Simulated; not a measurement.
# Ho2F6V2, PBE: a self-consistent calculation at fixed positions

Program: an electronic-structure code (development build), plane waves with its own PAW datasets. The cell is disordered. It was generated, and needn't be a real material.

## Input

Lengths are in Å, energies in eV and positions fractional. Keys for the starting density, mixing and convergence are left out.

```yaml
crystal:
  lattice:
    - [5.49524, 0.15269, -0.142172]
    - [0.511708, 3.993532, 0.293498]
    - [0.388085, -0.790818, 5.483875]
  atoms:
    - { symbol: Ho, position: [0.436337, 0.506207, 0.106921] }
    - { symbol: Ho, position: [0.928097, 0.297868, 0.770915] }
    - { symbol: F, position: [0.09638, 0.774528, 0.908887] }
    - { symbol: F, position: [0.905459, 0.290823, 0.214314] }
    - { symbol: F, position: [0.686564, 0.35154, 0.429673] }
    - { symbol: F, position: [0.137888, 0.130425, 0.392065] }
    - { symbol: F, position: [0.224317, 0.044528, 0.035498] }
    - { symbol: F, position: [0.170833, 0.499044, 0.452846] }
    - { symbol: V, position: [0.833275, 0.804615, 0.383441] }
    - { symbol: V, position: [0.401373, 0.851473, 0.649659] }
kpoints:
  mp_grid: { grid: [4, 5, 3], shift: [0.5, 0.0, 0.0] }
magnetization:
  spin_polarized: false
scf:
  occupations: { method: fermi_dirac }
  lower_state_search: "off"
hamiltonian:
  pseudopotentials: { kind: paw }
  xc: pbe
basis:
  ecutwfc: 420
```

## Result

- Free energy: -33297.7862 eV per cell, -3329.7786 eV per atom (its zero depends on the PAW datasets)
- Energy extrapolated to zero smearing: -33297.0995 eV per cell
- Valence electrons: 110
- k-points at the start of the run: 30
- Spin: not polarised

Electrons near each atom are the smooth valence density's integral over a sphere (radii in Å: Ho 1.40, F 0.96, V 1.40). The spheres may overlap, only waves up to 11 Å⁻¹ are summed, and the values aren't ionic charges.

| Atom | Electrons |
|---|---|
| Ho 1 | 19.05 |
| Ho 2 | 19.10 |
| F 3 | 6.89 |
| F 4 | 6.87 |
| F 5 | 6.82 |
| F 6 | 6.88 |
| F 7 | 6.89 |
| F 8 | 6.85 |
| V 9 | 12.10 |
| V 10 | 11.88 |

Long-wave Fourier components of the smooth valence density, as its integral over the cell times exp(-iG·r), in electrons:

| h k l | d, Å | Re | Im |
|---|---|---|---|
| 0 0 1 | 5.537 | -2.26 | -4.69 |
| 1 0 0 | 5.428 | 12.5 | -7.00 |
| 0 1 0 | 3.981 | -11.7 | -8.18 |
| 1 0 1 | 3.977 | -4.75 | -2.35 |
| 1 0 -1 | 3.783 | -6.90 | -19.7 |
| 1 1 0 | 3.478 | 17.3 | -20.8 |
| 0 1 -1 | 3.340 | -6.82 | -10.9 |
| 0 1 1 | 3.134 | -5.41 | 5.62 |
| 1 -1 0 | 2.996 | -0.53 | 10.5 |
| 1 1 -1 | 2.981 | -0.76 | 2.93 |
| 1 1 1 | 2.910 | 31.0 | -3.16 |
| 0 0 2 | 2.769 | -0.25 | 3.18 |
| 1 -1 1 | 2.726 | 1.93 | -28.8 |
| 2 0 0 | 2.714 | 7.06 | 18.1 |

This state isn't known to be the ground state.
